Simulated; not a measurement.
# Co2Cl6, a composed functional: a self-consistent calculation at fixed positions

Program: an electronic-structure code (development build), plane waves with its own PAW datasets. The cell is a known structure type with other elements put in, at an estimated volume. It was generated, and needn't be a real material.

## Input

Lengths are in Å, energies in eV and positions fractional. Keys for the starting density, mixing and convergence are left out.

```yaml
crystal:
  lattice:
    - [6.16268976, 0.0, 0.0]
    - [-3.08134539, 5.33704907, 0.0]
    - [-3.08134539, 1.77901669, 5.68153434]
  atoms:
    - { symbol: Co, position: [0.0, 0.0, 0.0] }
    - { symbol: Co, position: [0.5, 0.5, 0.5] }
    - { symbol: Cl, position: [0.8919, 0.75, 0.75] }
    - { symbol: Cl, position: [0.25, 0.3919, 0.75] }
    - { symbol: Cl, position: [0.6081, 0.1081, 0.75] }
    - { symbol: Cl, position: [0.1081, 0.25, 0.25] }
    - { symbol: Cl, position: [0.75, 0.6081, 0.25] }
    - { symbol: Cl, position: [0.3919, 0.8919, 0.25] }
kpoints:
  mp_grid: { grid: [4, 4, 3], shift: [0.5, 0.5, 0.0] }
magnetization:
  spin_polarized: false
scf:
  occupations: { method: gaussian, width: 0.0573 }
  lower_state_search: "off"
hamiltonian:
  pseudopotentials: { kind: paw }
  xc: { exchange: { rpbe: 0.15, b88: 0.85 }, correlation: lyp }
basis:
  ecutwfc: 420
```

## Result

- Free energy: -16778.2611 eV per cell, -2097.2826 eV per atom (its zero depends on the PAW datasets)
- Energy extrapolated to zero smearing: -16778.2607 eV per cell
- Valence electrons: 76
- k-points at the start of the run: 16
- Spin: not polarised

Electrons near each atom are the smooth valence density's integral over a sphere (radii in Å: Co 1.39, Cl 1.28). The spheres may overlap, only waves up to 11 Å⁻¹ are summed, and the values aren't ionic charges.

| Atom | Electrons |
|---|---|
| Co 1 | 16.18 |
| Co 2 | 16.18 |
| Cl 3 | 6.11 |
| Cl 4 | 6.11 |
| Cl 5 | 6.11 |
| Cl 6 | 6.11 |
| Cl 7 | 6.11 |
| Cl 8 | 6.11 |

Long-wave Fourier components of the smooth valence density, as its integral over the cell times exp(-iG·r), in electrons:

| h k l | d, Å | Re | Im |
|---|---|---|---|
| 0 1 1 | 4.523 | 31.4 | 0.00 |
| 1 0 -1 | 4.523 | 31.4 | 0.00 |
| 1 -1 0 | 4.523 | 31.4 | 0.00 |
| 0 1 -1 | 3.330 | 23.9 | 0.00 |
| 1 0 1 | 3.330 | 23.9 | 0.00 |
| 1 -1 -2 | 3.330 | 23.9 | 0.00 |
| 1 1 0 | 3.081 | 14.7 | 0.00 |
| 1 -2 -1 | 3.081 | 14.7 | 0.00 |
| 2 -1 -1 | 3.081 | 14.7 | 0.00 |
| 0 0 2 | 2.841 | 5.23 | 0.00 |
| 1 1 1 | 2.709 | -15.0 | 0.00 |
| 1 1 -1 | 2.709 | 15.0 | 0.00 |
| 1 -2 0 | 2.709 | -15.0 | 0.00 |
| 1 -2 -2 | 2.709 | 15.0 | 0.00 |

This state isn't known to be the ground state.
